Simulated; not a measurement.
# Ge2TmRb, a composed functional: a self-consistent calculation at fixed positions

Program: an electronic-structure code (development build), plane waves with its own PAW datasets. The cell is a known structure type with other elements put in, at an estimated volume. It was generated, and needn't be a real material.

## Input

Lengths are in Å, energies in eV and positions fractional. Keys for the starting density, mixing and convergence are left out.

```yaml
crystal:
  lattice:
    - [3.699703, 0.0, 0.0]
    - [-1.849851, 3.204039, 0.0]
    - [-1.849851, 1.068013, 6.934712]
  atoms:
    - { symbol: Ge, position: [0.223, 0.777, 0.669] }
    - { symbol: Ge, position: [0.777, 0.223, 0.331] }
    - { symbol: Tm, position: [0.5, 0.5, 0.5] }
    - { symbol: Rb, position: [0.0, 0.0, 0.0] }
kpoints:
  mp_grid: { grid: [6, 6, 3], shift: [0.5, 0.5, 0.0] }
magnetization:
  spin_polarized: false
scf:
  occupations: { method: fermi_dirac, width: 0.0838 }
  lower_state_search: "off"
hamiltonian:
  pseudopotentials: { kind: paw }
  xc: { exchange: pbe, correlation: pbe }
basis:
  ecutwfc: 420
```

## Result

- Free energy: -24764.6541 eV per cell, -6191.1635 eV per atom (its zero depends on the PAW datasets)
- Energy extrapolated to zero smearing: -24764.5525 eV per cell
- Valence electrons: 60
- k-points at the start of the run: 33
- Spin: not polarised

Electrons near each atom are the smooth valence density's integral over a sphere (radii in Å: Ge 1.40, Tm 1.40, Rb 1.40). The spheres may overlap, only waves up to 11 Å⁻¹ are summed, and the values aren't ionic charges.

| Atom | Electrons |
|---|---|
| Ge 1 | 13.40 |
| Ge 2 | 13.40 |
| Tm 3 | 21.86 |
| Rb 4 | 7.62 |

Long-wave Fourier components of the smooth valence density, as its integral over the cell times exp(-iG·r), in electrons:

| h k l | d, Å | Re | Im |
|---|---|---|---|
| 0 0 1 | 6.935 | -26.3 | 0.00 |
| 0 0 2 | 3.467 | 10.9 | 0.00 |
| 1 0 0 | 3.167 | -8.39 | 0.00 |
| 1 -1 -1 | 3.167 | -8.39 | 0.00 |
| 0 1 0 | 3.167 | -8.39 | 0.00 |
| 0 1 1 | 3.062 | 1.78 | 0.00 |
| 1 0 -1 | 3.062 | 1.78 | 0.00 |
| 1 -1 0 | 3.062 | 1.77 | 0.00 |
| 1 0 1 | 2.728 | 32.7 | 0.00 |
| 1 -1 -2 | 2.728 | 32.7 | 0.00 |
| 0 1 -1 | 2.728 | 32.7 | 0.00 |
| 0 1 2 | 2.539 | 2.22 | 0.00 |
| 1 0 -2 | 2.539 | 2.22 | 0.00 |
| 1 -1 1 | 2.539 | 2.22 | 0.00 |

This state isn't known to be the ground state.
